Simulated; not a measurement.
# HfCo2Sn, r2SCAN0: a self-consistent calculation at fixed positions

Program: an electronic-structure code (development build), plane waves with its own PAW datasets. The cell matches entry 1540771 of the Crystallography Open Database, at 1.008 times its volume per atom.

## Input

Lengths are in Å, energies in eV and positions fractional. Keys for the starting density, mixing and convergence are left out.

```yaml
crystal:
  lattice:
    - [0.0, 3.117482, 3.117482]
    - [3.117482, 0.0, 3.117482]
    - [3.117482, 3.117482, 0.0]
  atoms:
    - { symbol: Hf, position: [0.0, 0.0, 0.0] }
    - { symbol: Co, position: [0.25, 0.25, 0.25], spin: 3.0 }
    - { symbol: Co, position: [0.75, 0.75, 0.75], spin: 3.0 }
    - { symbol: Sn, position: [0.5, 0.5, 0.5] }
kpoints:
  mp_grid: { grid: [5, 5, 5], shift: [0, 0, 0] }
magnetization:
  spin_polarized: true
scf:
  occupations: { method: fermi_dirac, width: 0.062 }
hamiltonian:
  pseudopotentials: { kind: paw }
  xc: r2scan0
basis:
  ecutwfc: 500
```

## Result

- Free energy: -32026.7035 eV per cell, -8006.6759 eV per atom (its zero depends on the PAW datasets)
- Energy extrapolated to zero smearing: -32026.7017 eV per cell
- Valence electrons: 74
- k-points at the start of the run: 10
- Spin: collinear
- Total spin moment of the cell: about 2.4 μB

Electrons near each atom are the smooth valence density's integral over a sphere (radii in Å: Hf 1.40, Co 1.39, Sn 1.40). The spheres may overlap, only waves up to 11 Å⁻¹ are summed, and the values aren't ionic charges. The spin moments are the program's own, from other spheres that don't overlap.

| Atom | Electrons | Spin moment, μB |
|---|---|---|
| Hf 1 | 24.00 | -0.31 |
| Co 2 | 16.86 | 1.63 |
| Co 3 | 16.86 | 1.63 |
| Sn 4 | 12.45 | 0.02 |

Long-wave Fourier components of the smooth valence density, as its integral over the cell times exp(-iG·r), in electrons:

| h k l | d, Å | Re | Im |
|---|---|---|---|
| 0 1 0 | 3.600 | 9.91 | 0.00 |
| 1 0 0 | 3.600 | 9.91 | 0.00 |
| 1 1 1 | 3.600 | 9.91 | 0.00 |
| 0 0 1 | 3.600 | 9.91 | 0.00 |
| 0 1 1 | 3.118 | 0.43 | 0.00 |
| 1 0 1 | 3.118 | 0.43 | 0.00 |
| 1 1 0 | 3.118 | 0.46 | 0.00 |
| 1 2 1 | 2.204 | 40.1 | 0.00 |
| 2 1 1 | 2.204 | 40.1 | 0.00 |
| 0 1 -1 | 2.204 | 40.1 | 0.00 |
| 1 0 -1 | 2.204 | 40.1 | 0.00 |
| 1 1 2 | 2.204 | 40.1 | 0.00 |
| 1 -1 0 | 2.204 | 40.1 | 0.00 |
| 1 2 2 | 1.880 | 6.45 | 0.00 |

This state isn't known to be the ground state.
